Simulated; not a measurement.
# CoS4Mo2, r2SCAN: a self-consistent calculation at fixed positions

Program: an electronic-structure code (development build), plane waves with its own PAW datasets. The cell matches entry 2106827 of the Crystallography Open Database, at 1.040 times its volume per atom.

## Input

Lengths are in Å, energies in eV and positions fractional. Keys for the starting density, mixing and convergence are left out.

```yaml
crystal:
  lattice:
    - [0.0, 3.320408, 0.0]
    - [3.743621, -1.660204, 5.230499]
    - [2.888583, 0.0, -5.230499]
  atoms:
    - { symbol: Co, position: [0.0, 0.0, 0.0] }
    - { symbol: S, position: [0.3622, 0.7244, 0.0228] }
    - { symbol: S, position: [0.6378, 0.2756, 0.9772] }
    - { symbol: S, position: [0.1045, 0.209, 0.4411] }
    - { symbol: S, position: [0.8955, 0.791, 0.5589] }
    - { symbol: Mo, position: [0.2569, 0.5138, 0.3095] }
    - { symbol: Mo, position: [0.7431, 0.4862, 0.6905] }
kpoints:
  mp_grid: { grid: [6, 3, 4], shift: [0.0, 0.5, 0.5] }
magnetization:
  spin_polarized: false
scf:
  occupations: { method: fermi_dirac }
  lower_state_search: "off"
hamiltonian:
  pseudopotentials: { kind: paw }
  xc: r2scan
basis:
  ecutwfc: 500
```

## Result

- Free energy: -18694.5691 eV per cell, -2670.6527 eV per atom (its zero depends on the PAW datasets)
- Energy extrapolated to zero smearing: -18694.5009 eV per cell
- Valence electrons: 69
- k-points at the start of the run: 36
- Spin: not polarised

Electrons near each atom are the smooth valence density's integral over a sphere (radii in Å: Co 1.39, S 1.32, Mo 1.40). The spheres may overlap, only waves up to 11 Å⁻¹ are summed, and the values aren't ionic charges.

| Atom | Electrons |
|---|---|
| Co 1 | 16.59 |
| S 2 | 5.46 |
| S 3 | 5.46 |
| S 4 | 5.56 |
| S 5 | 5.56 |
| Mo 6 | 12.75 |
| Mo 7 | 12.75 |

Long-wave Fourier components of the smooth valence density, as its integral over the cell times exp(-iG·r), in electrons:

| h k l | d, Å | Re | Im |
|---|---|---|---|
| 0 1 0 | 5.806 | -6.83 | 0.00 |
| 0 0 1 | 5.393 | 7.44 | 0.00 |
| 0 1 -1 | 5.231 | 19.9 | 0.00 |
| 0 1 1 | 3.305 | 17.1 | 0.00 |
| 0 2 -1 | 3.193 | 10.2 | 0.00 |
| 1 -1 0 | 3.192 | 13.0 | 0.00 |
| 1 0 0 | 3.192 | 13.0 | 0.00 |
| 0 1 -2 | 2.985 | 19.8 | 0.00 |
| 0 2 0 | 2.903 | 18.0 | 0.00 |
| 1 0 -1 | 2.902 | 21.3 | 0.00 |
| 1 -1 1 | 2.902 | 21.3 | 0.00 |
| 0 0 2 | 2.697 | 9.22 | 0.00 |
| 0 2 -2 | 2.615 | -6.26 | 0.00 |
| 1 0 1 | 2.615 | -7.03 | 0.00 |

This state isn't known to be the ground state.
